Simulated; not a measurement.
# InSK, PBE: a self-consistent calculation at fixed positions

Program: an electronic-structure code (development build), plane waves with its own PAW datasets. The system is an isolated atom, molecule or cluster in a periodic box.

## Input

Lengths are in Å, energies in eV and positions fractional. Keys for the starting density, mixing and convergence are left out.

```yaml
crystal:
  lattice:
    - [12.931969, 0.0, 0.0]
    - [0.0, 14.414629, 0.0]
    - [0.0, 0.0, 12.317746]
  atoms:
    - { symbol: In, position: [0.401651633, 0.360338544, 0.463310444] }
    - { symbol: S, position: [0.520767395, 0.489983028, 0.42167994] }
    - { symbol: K, position: [0.598348367, 0.639661456, 0.57832006] }
kpoints:
  mp_grid: { grid: [1, 1, 1], shift: [0.0, 0.0, 0.0] }
magnetization:
  spin_polarized: false
scf:
  occupations: { method: gaussian, width: 0.0481 }
  lower_state_search: "off"
hamiltonian:
  pseudopotentials: { kind: paw }
  xc: pbe
basis:
  ecutwfc: 420
```

## Result

- Free energy: -8037.6974 eV per cell, -2679.2325 eV per atom (its zero depends on the PAW datasets)
- Energy extrapolated to zero smearing: -8037.6974 eV per cell
- Valence electrons: 28
- k-points at the start of the run: 1
- Spin: not polarised

Electrons near each atom are the smooth valence density's integral over a sphere (radii in Å: In 1.40, S 1.32, K 1.40). The spheres may overlap, only waves up to 11 Å⁻¹ are summed, and the values aren't ionic charges.

| Atom | Electrons |
|---|---|
| In 1 | 11.34 |
| S 2 | 5.18 |
| K 3 | 7.79 |

Long-wave Fourier components of the smooth valence density, as its integral over the cell times exp(-iG·r), in electrons:

| h k l | d, Å | Re | Im |
|---|---|---|---|
| 0 1 0 | 14.415 | -19.6 | -3.87 |
| 1 0 0 | 12.932 | -23.0 | -1.77 |
| 0 0 1 | 12.318 | -24.8 | -2.05 |
| 1 1 0 | 9.626 | 7.61 | 3.72 |
| 1 -1 0 | 9.626 | 25.3 | -2.27 |
| 0 1 1 | 9.364 | 12.2 | 6.35 |
| 0 1 -1 | 9.364 | 22.4 | 1.85 |
| 1 0 1 | 8.919 | 17.1 | 4.17 |
| 1 0 -1 | 8.919 | 23.7 | 0.10 |
| 1 1 1 | 7.585 | -0.47 | -6.83 |
| 1 1 -1 | 7.585 | -12.4 | -1.57 |
| 1 -1 1 | 7.585 | -24.6 | 0.43 |
| 1 -1 -1 | 7.585 | -20.4 | 3.93 |
| 0 2 0 | 7.207 | 2.15 | 4.50 |

This state isn't known to be the ground state.
